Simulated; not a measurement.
# Sr2Cr4, r2SCAN with spin-orbit coupling: a self-consistent calculation at fixed positions

Program: an electronic-structure code (development build), plane waves with its own PAW datasets. The cell is a known structure type with other elements put in, then strained and with its atoms displaced. It was generated, and needn't be a real material.

## Input

Lengths are in Å, energies in eV and positions fractional. Keys for the starting density, mixing and convergence are left out.

```yaml
crystal:
  lattice:
    - [0.055359, 4.136195, 4.08445]
    - [4.184236, 0.071635, 4.068174]
    - [4.161828, 4.097511, 0.094043]
  atoms:
    - { symbol: Sr, position: [0.002063, 0.985093, 0.989537] }
    - { symbol: Sr, position: [0.243756, 0.222388, 0.249617] }
    - { symbol: Cr, position: [0.579824, 0.628742, 0.658695], spin: 3, spin_axis: [0.7125, 0.70149, 0.0161] }
    - { symbol: Cr, position: [0.102956, 0.626418, 0.66573], spin: -3, spin_axis: [0.7125, 0.70149, 0.0161] }
    - { symbol: Cr, position: [0.630806, 0.625003, 0.154089], spin: 3, spin_axis: [0.7125, 0.70149, 0.0161] }
    - { symbol: Cr, position: [0.60555, 0.147261, 0.657069], spin: -3, spin_axis: [0.7125, 0.70149, 0.0161] }
kpoints:
  mp_grid: { grid: [4, 4, 4], shift: [0.5, 0.0, 0.0] }
magnetization:
  noncollinear: true
  spin_orbit: true
scf:
  occupations: { method: fermi_dirac, width: 0.0229 }
hamiltonian:
  pseudopotentials: { kind: paw_fr }
  xc: r2scan
basis:
  ecutwfc: 500
```

## Result

- Free energy: -20625.2183 eV per cell, -3437.5364 eV per atom (its zero depends on the PAW datasets)
- Energy extrapolated to zero smearing: -20625.2168 eV per cell
- Valence electrons: 76
- k-points at the start of the run: 64
- Spin: spinor wavefunctions
- Total spin moment of the cell: about (0.0, 0.0, 0.0) μB

Electrons near each atom are the smooth valence density's integral over a sphere (radii in Å: Sr 1.40, Cr 1.40). The spheres may overlap, only waves up to 11 Å⁻¹ are summed, and the values aren't ionic charges. The spin moments are the program's own, under a smooth weight round each atom that overlaps its neighbours', so an atom can show some of a neighbour's spin and they needn't add up to the total.

| Atom | Electrons | Spin moment (x, y, z), μB |
|---|---|---|
| Sr 1 | 8.13 | 0.00, 0.00, 0.00 |
| Sr 2 | 8.15 | 0.00, 0.00, 0.00 |
| Cr 3 | 13.05 | 2.50, 2.46, 0.06 |
| Cr 4 | 13.06 | -2.49, -2.45, -0.06 |
| Cr 5 | 13.06 | 2.48, 2.45, 0.06 |
| Cr 6 | 13.07 | -2.49, -2.45, -0.06 |

Long-wave Fourier components of the smooth valence density, as its integral over the cell times exp(-iG·r), in electrons:

| h k l | d, Å | Re | Im |
|---|---|---|---|
| 1 1 1 | 4.802 | -15.9 | -3.24 |
| 1 0 0 | 4.717 | -11.0 | 7.37 |
| 0 1 0 | 4.690 | -9.48 | 9.60 |
| 0 0 1 | 4.655 | -5.15 | 13.6 |
| 0 1 1 | 4.145 | 0.23 | -0.23 |
| 1 0 1 | 4.080 | 3.65 | -0.21 |
| 1 1 0 | 4.028 | 1.35 | -0.50 |
| 1 1 2 | 2.919 | 7.99 | -0.24 |
| 1 2 1 | 2.916 | 8.85 | 2.40 |
| 2 1 1 | 2.906 | 8.98 | -4.64 |
| 1 -1 0 | 2.897 | 8.65 | -2.35 |
| 1 0 -1 | 2.862 | 8.03 | 2.32 |
| 0 1 -1 | 2.828 | 8.39 | 2.60 |
| 1 2 2 | 2.514 | 11.3 | -17.1 |

This state isn't known to be the ground state.
